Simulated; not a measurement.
# Sc5Pd4Si5, r2SCAN: a self-consistent calculation at fixed positions

Program: an electronic-structure code (development build), plane waves with its own PAW datasets. The cell is a crystal's, with a point defect. It was generated, and needn't be a real material.

## Input

Lengths are in Å, energies in eV and positions fractional. Keys for the starting density, mixing and convergence are left out.

```yaml
crystal:
  lattice:
    - [-2.034246, 4.673505, 6.501581]
    - [3.968151, -0.03897, -0.002309]
    - [1.941545, 4.547667, -6.439133]
  atoms:
    - { symbol: Sc, position: [0.022924, 0.04145, 0.004355] }
    - { symbol: Sc, position: [0.261645, 0.266267, 0.724261] }
    - { symbol: Sc, position: [0.724699, 0.737892, 0.248213] }
    - { symbol: Sc, position: [0.657074, 0.463186, 0.635387] }
    - { symbol: Sc, position: [0.321507, 0.458345, 0.329747] }
    - { symbol: Pd, position: [0.424467, 0.211604, 0.092027] }
    - { symbol: Pd, position: [0.916674, 0.181718, 0.576771] }
    - { symbol: Pd, position: [0.561347, 0.788026, 0.884148] }
    - { symbol: Pd, position: [0.10423, 0.845361, 0.428177] }
    - { symbol: Si, position: [0.758349, 0.383052, 0.022949] }
    - { symbol: Si, position: [0.989723, 0.40112, 0.267241] }
    - { symbol: Si, position: [0.037017, 0.658661, 0.738962] }
    - { symbol: Si, position: [0.412225, 0.858917, 0.627878] }
    - { symbol: Si, position: [0.596514, 0.070835, 0.419334] }
kpoints:
  mp_grid: { grid: [3, 5, 3], shift: [0.5, 0.5, 0.5] }
magnetization:
  spin_polarized: false
scf:
  occupations: { method: gaussian, width: 0.2158 }
  lower_state_search: "off"
hamiltonian:
  pseudopotentials: { kind: paw }
  xc: r2scan
basis:
  ecutwfc: 500
```

## Result

- Free energy: -41850.5583 eV per cell, -2989.3256 eV per atom (its zero depends on the PAW datasets)
- Energy extrapolated to zero smearing: -41850.4711 eV per cell
- Valence electrons: 147
- k-points at the start of the run: 23
- Spin: not polarised

Electrons near each atom are the smooth valence density's integral over a sphere (radii in Å: Sc 1.40, Pd 1.40, Si 1.40). The spheres may overlap, only waves up to 11 Å⁻¹ are summed, and the values aren't ionic charges.

| Atom | Electrons |
|---|---|
| Sc 1 | 9.39 |
| Sc 2 | 9.81 |
| Sc 3 | 9.65 |
| Sc 4 | 9.75 |
| Sc 5 | 9.60 |
| Pd 6 | 17.34 |
| Pd 7 | 17.65 |
| Pd 8 | 17.82 |
| Pd 9 | 17.70 |
| Si 10 | 3.72 |
| Si 11 | 3.98 |
| Si 12 | 3.57 |
| Si 13 | 4.50 |
| Si 14 | 3.76 |

Long-wave Fourier components of the smooth valence density, as its integral over the cell times exp(-iG·r), in electrons:

| h k l | d, Å | Re | Im |
|---|---|---|---|
| 1 0 0 | 7.556 | -3.80 | -2.47 |
| 0 0 1 | 7.461 | -8.74 | 1.15 |
| 1 0 -1 | 6.469 | -21.2 | 3.57 |
| 1 0 1 | 4.610 | -34.8 | -0.20 |
| 2 0 -1 | 3.927 | 6.92 | -2.01 |
| 1 0 -2 | 3.886 | 4.61 | 2.08 |
| 1 -1 -1 | 3.794 | 25.9 | 3.22 |
| 0 1 0 | 3.792 | 9.97 | -6.89 |
| 2 0 0 | 3.778 | 16.0 | -4.62 |
| 0 0 2 | 3.730 | 9.97 | -4.22 |
| 1 -1 0 | 3.671 | 25.0 | -0.13 |
| 0 1 1 | 3.618 | 10.2 | 0.50 |
| 2 0 -2 | 3.234 | -0.46 | -2.02 |
| 2 -1 -1 | 3.201 | -3.33 | -3.20 |

This state isn't known to be the ground state.
